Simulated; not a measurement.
# Al4O12La4, PBE +U: a self-consistent calculation at fixed positions

Program: an electronic-structure code (development build), plane waves with its own PAW datasets. The cell is a crystal's, with a point defect. It was generated, and needn't be a real material.

## Input

Lengths are in Å, energies in eV and positions fractional. Keys for the starting density, mixing and convergence are left out.

```yaml
crystal:
  lattice:
    - [3.83698076, 3.83698076, 0.0]
    - [-3.83698076, 3.83698076, 0.0]
    - [0.0, 0.0, 7.67396152]
  atoms:
    - { symbol: Al, position: [0.0, 0.0, 0.0] }
    - { symbol: Al, position: [0.0, 0.0, 0.5] }
    - { symbol: Al, position: [0.5, 0.5, 0.011207483] }
    - { symbol: Al, position: [0.5, 0.5, 0.488792517] }
    - { symbol: O, position: [0.25, 0.75, 0.0] }
    - { symbol: O, position: [0.25, 0.75, 0.5] }
    - { symbol: O, position: [0.75, 0.25, 0.0] }
    - { symbol: O, position: [0.75, 0.25, 0.5] }
    - { symbol: O, position: [0.25, 0.25, 0.0] }
    - { symbol: O, position: [0.25, 0.25, 0.5] }
    - { symbol: O, position: [0.75, 0.75, 0.0] }
    - { symbol: O, position: [0.75, 0.75, 0.5] }
    - { symbol: O, position: [0.0, 0.0, 0.25] }
    - { symbol: O, position: [0.0, 0.0, 0.75] }
    - { symbol: O, position: [0.5, 0.5, 0.25] }
    - { symbol: O, position: [0.5, 0.5, 0.75], spin: 1.0 }
    - { symbol: La, position: [0.5, 0.0, 0.25] }
    - { symbol: La, position: [0.5, 0.0, 0.75] }
    - { symbol: La, position: [0.0, 0.5, 0.25] }
    - { symbol: La, position: [0.0, 0.5, 0.75] }
kpoints:
  mp_grid: { grid: [4, 4, 3], shift: [0.5, 0.5, 0.5] }
magnetization:
  spin_polarized: true
scf:
  occupations: { method: fermi_dirac }
hamiltonian:
  pseudopotentials: { kind: paw }
  xc: pbe
  hubbard:
    projectors: all-electron-ortho-atomic
    sites: [{ species: O, l: p, u_eff: 7.5 }]
basis:
  ecutwfc: 420
total_charge: 1
```

## Result

- Free energy: -33971.3419 eV per cell, -1698.5671 eV per atom (its zero depends on the PAW datasets)
- Energy extrapolated to zero smearing: -33971.3416 eV per cell
- Valence electrons: 127
- k-points at the start of the run: 24 (the crystal's symmetry wasn't imposed)
- Spin: collinear
- Total spin moment of the cell: about 1.0 μB

Electrons near each atom are the smooth valence density's integral over a sphere (radii in Å: Al 1.40, O 0.95, La 1.40). The spheres may overlap, only waves up to 11 Å⁻¹ are summed, and the values aren't ionic charges. The spin moments are the program's own, from other spheres that don't overlap.

| Atom | Electrons | Spin moment, μB |
|---|---|---|
| Al 1 | 3.66 | 0.00 |
| Al 2 | 3.66 | 0.00 |
| Al 3 | 3.72 | 0.00 |
| Al 4 | 3.72 | 0.00 |
| O 5 | 5.87 | 0.00 |
| O 6 | 5.87 | 0.00 |
| O 7 | 5.87 | 0.00 |
| O 8 | 5.87 | 0.00 |
| O 9 | 5.86 | 0.04 |
| O 10 | 5.86 | 0.04 |
| O 11 | 5.86 | 0.04 |
| O 12 | 5.86 | 0.04 |
| O 13 | 5.87 | 0.01 |
| O 14 | 5.87 | 0.00 |
| O 15 | 5.92 | 0.00 |
| O 16 | 5.59 | 0.74 |
| La 17 | 7.98 | 0.00 |
| La 18 | 7.98 | 0.00 |
| La 19 | 7.98 | 0.00 |
| La 20 | 7.98 | 0.00 |

Long-wave Fourier components of the smooth valence density, as its integral over the cell times exp(-iG·r), in electrons:

| h k l | d, Å | Re | Im |
|---|---|---|---|
| 0 0 1 | 7.674 | 0.00 | -0.53 |
| 1 0 0 | 5.426 | 0.28 | 0.00 |
| 0 1 0 | 5.426 | 0.28 | 0.00 |
| 0 1 1 | 4.431 | 0.00 | 0.48 |
| 0 1 -1 | 4.431 | 0.00 | -0.48 |
| 1 0 1 | 4.431 | 0.00 | 0.48 |
| 1 0 -1 | 4.431 | 0.00 | -0.48 |
| 0 0 2 | 3.837 | 2.68 | 0.00 |
| 1 1 0 | 3.837 | 2.20 | 0.00 |
| 1 -1 0 | 3.837 | 1.97 | 0.00 |
| 1 1 1 | 3.432 | 0.00 | -0.30 |
| 1 1 -1 | 3.432 | 0.00 | 0.30 |
| 1 -1 1 | 3.432 | 0.00 | -0.42 |
| 1 -1 -1 | 3.432 | 0.00 | 0.42 |

This state isn't known to be the ground state.
